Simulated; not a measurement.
# AgLi2Al, a composed functional: a self-consistent calculation at fixed positions

Program: an electronic-structure code (development build), plane waves with its own PAW datasets. The cell is a known structure type with other elements put in, then strained and with its atoms displaced. It was generated, and needn't be a real material.

## Input

Lengths are in Å, energies in eV and positions fractional. Keys for the starting density, mixing and convergence are left out.

```yaml
crystal:
  lattice:
    - [0.01551, 3.027469, 3.03554]
    - [3.063873, -0.000564, 3.051614]
    - [3.081909, 3.061578, -0.0186]
  atoms:
    - { symbol: Ag, position: [0.701984, 0.743183, 0.727591] }
    - { symbol: Li, position: [0.328496, 0.210204, 0.232388] }
    - { symbol: Al, position: [0.92712, 0.077115, 0.062548] }
    - { symbol: Li, position: [0.521185, 0.501337, 0.438831] }
kpoints:
  mp_grid: { grid: [5, 5, 5], shift: [0.0, 0.0, 0.5] }
magnetization:
  spin_polarized: false
scf:
  occupations: { method: fermi_dirac }
  lower_state_search: "off"
hamiltonian:
  pseudopotentials: { kind: paw }
  xc: { exchange: r2scan, correlation: pbe }
basis:
  ecutwfc: 500
```

## Result

- Free energy: -8553.5879 eV per cell, -2138.3970 eV per atom (its zero depends on the PAW datasets)
- Energy extrapolated to zero smearing: -8553.5672 eV per cell
- Valence electrons: 28
- k-points at the start of the run: 63
- Spin: not polarised

Electrons near each atom are the smooth valence density's integral over a sphere (radii in Å: Ag 1.40, Li 1.40, Al 1.40). The spheres may overlap, only waves up to 11 Å⁻¹ are summed, and the values aren't ionic charges.

| Atom | Electrons |
|---|---|
| Ag 1 | 18.34 |
| Li 2 | 3.09 |
| Al 3 | 2.33 |
| Li 4 | 3.06 |

Long-wave Fourier components of the smooth valence density, as the integral over the cell of the density times exp(-iG·r), in electrons:

| h k l | d, Å | Re | Im |
|---|---|---|---|
| 0 0 1 | 3.554 | -2.83 | 10.7 |
| 0 1 0 | 3.526 | -1.38 | 11.6 |
| 1 1 1 | 3.525 | 5.66 | -11.2 |
| 1 0 0 | 3.501 | -6.42 | 12.2 |
| 0 1 1 | 3.065 | -12.3 | -2.78 |
| 1 1 0 | 3.053 | -11.4 | -4.13 |
| 1 0 1 | 3.045 | -10.9 | -4.25 |
| 1 1 2 | 2.172 | 10.2 | 6.28 |
| 0 1 -1 | 2.168 | 11.9 | -1.25 |
| 1 0 -1 | 2.164 | 11.5 | -0.25 |
| 1 2 1 | 2.162 | 10.9 | 5.19 |
| 1 -1 0 | 2.148 | 11.3 | 1.00 |
| 2 1 1 | 2.144 | 9.05 | 5.73 |
| 0 1 2 | 1.854 | 0.62 | -6.61 |

This state isn't known to be the ground state.
